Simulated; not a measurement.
# Ba2Na2O6B2, PBE: a self-consistent calculation at fixed positions

Program: an electronic-structure code (development build), plane waves with its own PAW datasets. The cell is a slab in vacuum. It was generated, and needn't be a real material.

## Input

Lengths are in Å, energies in eV and positions fractional. Keys for the starting density, mixing and convergence are left out.

```yaml
crystal:
  lattice:
    - [5.499115, 0.0, 0.0]
    - [2.77792, 4.899867, 0.0]
    - [0.0, 0.0, 24.08244016]
  atoms:
    - { symbol: Ba, position: [0.706024, 0.724152, 0.49228516] }
    - { symbol: Ba, position: [0.375557, 0.435027, 0.62143005] }
    - { symbol: Na, position: [0.984069, 0.042853, 0.42397783] }
    - { symbol: Na, position: [0.068385, 0.055348, 0.54778637] }
    - { symbol: O, position: [0.801836, 0.793943, 0.37856995] }
    - { symbol: O, position: [0.254623, 0.241076, 0.47510522] }
    - { symbol: O, position: [0.920531, 0.43847, 0.60323621] }
    - { symbol: O, position: [0.597272, 0.246483, 0.49941171] }
    - { symbol: O, position: [0.222951, 0.671458, 0.49970639] }
    - { symbol: O, position: [0.464506, 0.91334, 0.60641205] }
    - { symbol: B, position: [0.701746, 0.799069, 0.61104774] }
    - { symbol: B, position: [0.356799, 0.405184, 0.49593762] }
kpoints:
  mp_grid: { grid: [4, 4, 1], shift: [0.5, 0.0, 0.0] }
magnetization:
  spin_polarized: false
scf:
  occupations: { method: fermi_dirac }
hamiltonian:
  pseudopotentials: { kind: paw }
  xc: pbe
basis:
  ecutwfc: 420
efield:
  axis: 3
  dipole_correction: true
```

## Result

- Free energy: -18590.7232 eV per cell, -1549.2269 eV per atom (its zero depends on the PAW datasets)
- Energy extrapolated to zero smearing: -18590.5222 eV per cell
- Valence electrons: 80
- k-points at the start of the run: 8
- Spin: not polarised

Electrons near each atom are the smooth valence density's integral over a sphere (radii in Å: Ba 1.40, Na 1.40, O 0.95, B 1.15). The spheres may overlap, only waves up to 11 Å⁻¹ are summed, and the values aren't ionic charges.

| Atom | Electrons |
|---|---|
| Ba 1 | 7.39 |
| Ba 2 | 7.35 |
| Na 3 | 8.22 |
| Na 4 | 8.45 |
| O 5 | 5.28 |
| O 6 | 5.79 |
| O 7 | 5.56 |
| O 8 | 6.04 |
| O 9 | 5.92 |
| O 10 | 6.04 |
| B 11 | 4.66 |
| B 12 | 6.72 |

Long-wave Fourier components of the smooth valence density, as its integral over the cell times exp(-iG·r), in electrons:

| h k l | d, Å | Re | Im |
|---|---|---|---|
| 0 0 1 | 24.082 | -70.2 | 8.75 |
| 0 0 2 | 12.041 | 45.9 | -12.4 |
| 0 0 3 | 8.027 | -18.9 | 9.21 |
| 0 0 4 | 6.021 | 0.61 | -1.49 |
| 0 1 0 | 4.900 | 5.85 | -0.18 |
| 0 0 5 | 4.816 | 3.94 | -6.28 |
| 1 1 0 | 4.808 | -2.44 | 1.35 |
| 0 1 1 | 4.801 | -2.93 | -4.55 |
| 0 1 -1 | 4.801 | -8.58 | 7.15 |
| 1 0 0 | 4.784 | 4.55 | -1.39 |
| 1 1 1 | 4.715 | 4.78 | -2.78 |
| 1 1 -1 | 4.715 | -3.47 | 0.94 |
| 1 0 1 | 4.692 | 0.59 | -3.66 |
| 1 0 -1 | 4.692 | -9.35 | 8.38 |

This state isn't known to be the ground state.
